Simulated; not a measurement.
# W2Cu2O8, PBE +U: a self-consistent calculation at fixed positions

Program: an electronic-structure code (development build), plane waves with its own PAW datasets. The cell matches entry 4000807 of the Crystallography Open Database, at 1.045 times its volume per atom.

## Input

Lengths are in Å, energies in eV and positions fractional. Keys for the starting density, mixing and convergence are left out.

```yaml
crystal:
  lattice:
    - [4.60900584, 0.0, 0.0]
    - [0.01547498, 5.54154309, 0.0]
    - [0.28209105, -0.0448825, 5.04539]
  atoms:
    - { symbol: W, position: [0.0, 0.1867, 0.25], spin: 1.0 }
    - { symbol: W, position: [0.0, 0.8133, 0.75], spin: 1.0 }
    - { symbol: Cu, position: [0.5, 0.6701, 0.25], spin: 1.0 }
    - { symbol: Cu, position: [0.5, 0.3299, 0.75], spin: 1.0 }
    - { symbol: O, position: [0.253, 0.397, 0.3852] }
    - { symbol: O, position: [0.747, 0.397, 0.1148] }
    - { symbol: O, position: [0.747, 0.603, 0.6148] }
    - { symbol: O, position: [0.253, 0.603, 0.8852] }
    - { symbol: O, position: [0.226, 0.897, 0.4263] }
    - { symbol: O, position: [0.774, 0.897, 0.0737] }
    - { symbol: O, position: [0.774, 0.103, 0.5737] }
    - { symbol: O, position: [0.226, 0.103, 0.9263] }
kpoints:
  mp_grid: { grid: [4, 3, 4], shift: [0.0, 0.5, 0.0] }
magnetization:
  spin_polarized: true
scf:
  occupations: { method: fermi_dirac }
hamiltonian:
  pseudopotentials: { kind: paw }
  xc: pbe
  hubbard:
    projectors: all-electron-ortho-atomic
    sites:
      - { species: Cu, l: d, u_eff: 3.78 }
      - { species: W, l: d, u_eff: 3.16 }
basis:
  ecutwfc: 420
```

## Result

- Free energy: -38549.6684 eV per cell, -3212.4724 eV per atom (its zero depends on the PAW datasets)
- Energy extrapolated to zero smearing: -38549.6673 eV per cell
- Valence electrons: 114
- k-points at the start of the run: 26 (the crystal's symmetry wasn't imposed)
- Spin: collinear
- Total spin moment of the cell: about 0.0 μB

Electrons near each atom are the smooth valence density's integral over a sphere (radii in Å: W 1.40, Cu 1.40, O 0.95). The spheres may overlap, only waves up to 11 Å⁻¹ are summed, and the values aren't ionic charges. The spin moments are the program's own, from other spheres that don't overlap.

| Atom | Electrons | Spin moment, μB |
|---|---|---|
| W 1 | 13.36 | 0.01 |
| W 2 | 13.36 | -0.01 |
| Cu 3 | 18.87 | 0.66 |
| Cu 4 | 18.87 | -0.66 |
| O 5 | 5.77 | 0.05 |
| O 6 | 5.77 | 0.05 |
| O 7 | 5.77 | -0.05 |
| O 8 | 5.77 | -0.05 |
| O 9 | 5.78 | 0.05 |
| O 10 | 5.78 | 0.04 |
| O 11 | 5.78 | -0.05 |
| O 12 | 5.78 | -0.04 |

Long-wave Fourier components of the smooth valence density, as its integral over the cell times exp(-iG·r), in electrons:

| h k l | d, Å | Re | Im |
|---|---|---|---|
| 0 1 0 | 5.541 | -8.04 | 0.00 |
| 1 0 0 | 4.602 | -10.3 | 0.00 |
| 0 1 -1 | 3.747 | -8.84 | 0.00 |
| 0 1 1 | 3.714 | 8.88 | 0.00 |
| 1 1 0 | 3.546 | 23.8 | 0.00 |
| 1 -1 0 | 3.534 | 23.7 | 0.00 |
| 1 -1 1 | 2.963 | 38.5 | 0.00 |
| 1 1 1 | 2.954 | -38.4 | 0.00 |
| 1 1 -1 | 2.852 | 34.8 | 0.00 |
| 1 -1 -1 | 2.831 | -34.7 | 0.00 |
| 0 2 0 | 2.771 | -14.9 | 0.00 |
| 0 0 2 | 2.523 | -26.5 | 0.00 |
| 0 2 -1 | 2.438 | 13.5 | 0.00 |
| 0 2 1 | 2.420 | -13.5 | 0.00 |

This state isn't known to be the ground state.
